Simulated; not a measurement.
# As3Zn3Li3, PBE: a self-consistent calculation at fixed positions

Program: an electronic-structure code (development build), plane waves with its own PAW datasets. The cell is a known structure type with other elements put in, at an estimated volume, with no exact symmetry. It was generated, and needn't be a real material.

## Input

Lengths are in Å, energies in eV and positions fractional. Keys for the starting density, mixing and convergence are left out.

```yaml
crystal:
  lattice:
    - [2.16216475, 3.68688337, -0.04617026]
    - [-2.15548071, 3.68302418, -0.00916311]
    - [-0.08102426, -0.06994546, 9.15298768]
  atoms:
    - { symbol: As, position: [0.0559, 0.96121, 0.011266] }
    - { symbol: Zn, position: [0.961845, 0.093209, 0.32079] }
    - { symbol: Zn, position: [0.928055, 0.966688, 0.721522] }
    - { symbol: Li, position: [0.300381, 0.359947, 0.513319] }
    - { symbol: Zn, position: [0.671285, 0.605127, 0.987506] }
    - { symbol: Li, position: [0.372187, 0.351307, 0.189667] }
    - { symbol: Li, position: [0.378271, 0.339051, 0.845255] }
    - { symbol: As, position: [0.629692, 0.710095, 0.359485] }
    - { symbol: As, position: [0.688925, 0.638735, 0.649138] }
kpoints:
  mp_grid: { grid: [5, 5, 2], shift: [0.0, 0.5, 0.5] }
magnetization:
  spin_polarized: false
scf:
  occupations: { method: gaussian, width: 0.1461 }
hamiltonian:
  pseudopotentials: { kind: paw }
  xc: pbe
basis:
  ecutwfc: 420
```

## Result

- Free energy: -25140.9180 eV per cell, -2793.4353 eV per atom (its zero depends on the PAW datasets)
- Energy extrapolated to zero smearing: -25140.8969 eV per cell
- Valence electrons: 90
- k-points at the start of the run: 25
- Spin: not polarised

Electrons near each atom are the smooth valence density's integral over a sphere (radii in Å: As 1.40, Zn 1.40, Li 1.40). The spheres may overlap, only waves up to 11 Å⁻¹ are summed, and the values aren't ionic charges.

| Atom | Electrons |
|---|---|
| As 1 | 14.19 |
| Zn 2 | 11.38 |
| Zn 3 | 11.48 |
| Li 4 | 2.72 |
| Zn 5 | 11.38 |
| Li 6 | 2.75 |
| Li 7 | 2.84 |
| As 8 | 14.19 |
| As 9 | 14.24 |

Long-wave Fourier components of the smooth valence density, as the integral over the cell of the density times exp(-iG·r), in electrons:

| h k l | d, Å | Re | Im |
|---|---|---|---|
| 0 0 1 | 9.151 | 1.01 | 1.25 |
| 0 0 2 | 4.576 | 0.04 | 4.60 |
| 1 0 0 | 3.728 | 8.09 | 24.7 |
| 0 1 0 | 3.722 | 6.80 | 20.1 |
| 1 1 0 | 3.685 | 12.6 | -21.7 |
| 1 0 -1 | 3.480 | 12.2 | -9.56 |
| 0 1 1 | 3.457 | -0.28 | -4.66 |
| 0 1 -1 | 3.439 | 9.96 | 1.17 |
| 1 1 -1 | 3.436 | 18.8 | 3.31 |
| 1 0 1 | 3.425 | 2.34 | -6.35 |
| 1 1 1 | 3.400 | 5.02 | 0.72 |
| 0 0 3 | 3.050 | 44.1 | -5.29 |
| 1 0 -2 | 2.923 | -3.21 | -3.61 |
| 0 1 2 | 2.898 | -4.78 | 8.59 |

This state isn't known to be the ground state.
